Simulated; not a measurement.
# Ca4Ga4Pt4, r2SCAN: a self-consistent calculation at fixed positions

Program: an electronic-structure code (development build), plane waves with its own PAW datasets. The cell matches entry 1527281 of the Crystallography Open Database, at 1.011 times its volume per atom.

## Input

Lengths are in Å, energies in eV and positions fractional. Keys for the starting density, mixing and convergence are left out.

```yaml
crystal:
  lattice:
    - [7.21086, 0.0, 0.0]
    - [0.0, 4.445559, 0.0]
    - [0.0, 0.0, 7.623396]
  atoms:
    - { symbol: Ca, position: [0.0088, 0.25, 0.6911] }
    - { symbol: Ca, position: [0.4912, 0.75, 0.1911] }
    - { symbol: Ca, position: [0.5088, 0.25, 0.8089] }
    - { symbol: Ca, position: [0.9912, 0.75, 0.3089] }
    - { symbol: Ga, position: [0.1704, 0.25, 0.0788] }
    - { symbol: Ga, position: [0.3296, 0.75, 0.5788] }
    - { symbol: Ga, position: [0.6704, 0.25, 0.4212] }
    - { symbol: Ga, position: [0.8296, 0.75, 0.9212] }
    - { symbol: Pt, position: [0.2983, 0.25, 0.4014] }
    - { symbol: Pt, position: [0.2017, 0.75, 0.9014] }
    - { symbol: Pt, position: [0.7983, 0.25, 0.0986] }
    - { symbol: Pt, position: [0.7017, 0.75, 0.5986] }
kpoints:
  mp_grid: { grid: [3, 4, 3], shift: [0.0, 0.0, 0.5] }
magnetization:
  spin_polarized: false
scf:
  occupations: { method: fermi_dirac, width: 0.0201 }
  lower_state_search: "off"
hamiltonian:
  pseudopotentials: { kind: paw }
  xc: r2scan
basis:
  ecutwfc: 500
```

## Result

- Free energy: -72606.6277 eV per cell, -6050.5523 eV per atom (its zero depends on the PAW datasets)
- Energy extrapolated to zero smearing: -72606.6198 eV per cell
- Valence electrons: 164
- k-points at the start of the run: 12
- Spin: not polarised

Electrons near each atom are the smooth valence density's integral over a sphere (radii in Å: Ca 1.40, Ga 1.40, Pt 1.40). The spheres may overlap, only waves up to 11 Å⁻¹ are summed, and the values aren't ionic charges.

| Atom | Electrons |
|---|---|
| Ca 1 | 8.49 |
| Ca 2 | 8.49 |
| Ca 3 | 8.49 |
| Ca 4 | 8.49 |
| Ga 5 | 12.13 |
| Ga 6 | 12.13 |
| Ga 7 | 12.13 |
| Ga 8 | 12.13 |
| Pt 9 | 17.07 |
| Pt 10 | 17.07 |
| Pt 11 | 17.07 |
| Pt 12 | 17.07 |

Long-wave Fourier components of the smooth valence density, as its integral over the cell times exp(-iG·r), in electrons:

| h k l | d, Å | Re | Im |
|---|---|---|---|
| 1 0 1 | 5.239 | 22.5 | 0.00 |
| 1 0 -1 | 5.239 | 22.5 | 0.00 |
| 0 1 1 | 3.840 | -25.1 | 0.00 |
| 0 1 -1 | 3.840 | 25.1 | 0.00 |
| 0 0 2 | 3.812 | 19.6 | 0.00 |
| 2 0 0 | 3.605 | -37.7 | 0.00 |
| 1 1 1 | 3.390 | 8.25 | 0.00 |
| 1 1 -1 | 3.390 | 8.25 | 0.00 |
| 1 -1 1 | 3.390 | -8.25 | 0.00 |
| 1 -1 -1 | 3.390 | -8.25 | 0.00 |
| 1 0 2 | 3.370 | 14.3 | 0.00 |
| 1 0 -2 | 3.370 | -14.3 | 0.00 |
| 2 0 1 | 3.259 | 2.79 | 0.00 |
| 2 0 -1 | 3.259 | -2.79 | 0.00 |

This state isn't known to be the ground state.
